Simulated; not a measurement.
# Y2Os4Si6Pt2Zr, PBE: a self-consistent calculation at fixed positions

Program: an electronic-structure code (development build), plane waves with its own PAW datasets. The cell is a stack of two films. It was generated, and needn't be a real material.

## Input

Lengths are in Å, energies in eV and positions fractional. Keys for the starting density, mixing and convergence are left out.

```yaml
crystal:
  lattice:
    - [5.511581, -0.006516, 0.012057]
    - [1.458321, 3.782577, 0.007984]
    - [0.025692, 0.015023, 11.836455]
  atoms:
    - { symbol: "Y", position: [0.24989, 0.847158, 0.282112] }
    - { symbol: "Y", position: [0.52324, 0.652987, 0.613891] }
    - { symbol: Os, position: [0.518707, 0.610805, 0.049493] }
    - { symbol: Os, position: [0.852291, 0.451087, 0.369554] }
    - { symbol: Os, position: [0.603919, 0.138263, 0.206653] }
    - { symbol: Os, position: [0.948402, 0.981031, 0.52386] }
    - { symbol: Si, position: [0.307965, 0.239865, 0.074392] }
    - { symbol: Si, position: [0.585245, 0.030127, 0.409095] }
    - { symbol: Si, position: [0.870507, 0.435114, 0.154555] }
    - { symbol: Si, position: [0.121705, 0.330486, 0.507834] }
    - { symbol: Pt, position: [0.11466, 0.987131, 0.934442] }
    - { symbol: Pt, position: [0.915661, 0.556604, 0.786689] }
    - { symbol: Zr, position: [0.477084, 0.358815, 0.849977] }
    - { symbol: Si, position: [0.87858, 0.608888, 0.950021] }
    - { symbol: Si, position: [0.127609, 0.030122, 0.725724] }
kpoints:
  mp_grid: { grid: [4, 5, 2], shift: [0.5, 0.5, 0.5] }
magnetization:
  spin_polarized: false
scf:
  occupations: { method: fermi_dirac }
  lower_state_search: "off"
hamiltonian:
  pseudopotentials: { kind: paw }
  xc: pbe
basis:
  ecutwfc: 420
```

## Result

- Free energy: -86279.8954 eV per cell, -5751.9930 eV per atom (its zero depends on the PAW datasets)
- Energy extrapolated to zero smearing: -86279.7641 eV per cell
- Valence electrons: 158
- k-points at the start of the run: 20
- Spin: not polarised

Electrons near each atom are the smooth valence density's integral over a sphere (radii in Å: Y 1.40, Os 1.40, Si 1.40, Pt 1.40, Zr 1.40). The spheres may overlap, only waves up to 11 Å⁻¹ are summed, and the values aren't ionic charges.

| Atom | Electrons |
|---|---|
| Y 1 | 9.06 |
| Y 2 | 9.05 |
| Os 3 | 15.66 |
| Os 4 | 15.29 |
| Os 5 | 15.33 |
| Os 6 | 15.45 |
| Si 7 | 4.61 |
| Si 8 | 4.00 |
| Si 9 | 4.22 |
| Si 10 | 4.93 |
| Pt 11 | 17.47 |
| Pt 12 | 17.68 |
| Zr 13 | 10.09 |
| Si 14 | 5.13 |
| Si 15 | 4.01 |

Long-wave Fourier components of the smooth valence density, as its integral over the cell times exp(-iG·r), in electrons:

| h k l | d, Å | Re | Im |
|---|---|---|---|
| 0 0 1 | 11.836 | 11.3 | -0.53 |
| 0 0 2 | 5.918 | 2.70 | 15.1 |
| 1 0 0 | 5.145 | 8.09 | 12.4 |
| 1 0 1 | 4.724 | -10.2 | 3.66 |
| 1 0 -1 | 4.713 | -22.8 | -29.7 |
| 0 0 3 | 3.945 | -7.95 | 8.39 |
| 1 0 2 | 3.889 | 8.13 | 17.6 |
| 1 0 -2 | 3.877 | 3.88 | -31.9 |
| 0 1 0 | 3.784 | -5.13 | 3.60 |
| 1 1 0 | 3.759 | 17.1 | -18.3 |
| 0 1 1 | 3.607 | -12.8 | -9.75 |
| 0 1 -1 | 3.602 | 4.13 | 9.57 |
| 1 1 1 | 3.588 | 5.56 | -5.37 |
| 1 1 -1 | 3.578 | 2.96 | 2.12 |

This state isn't known to be the ground state.
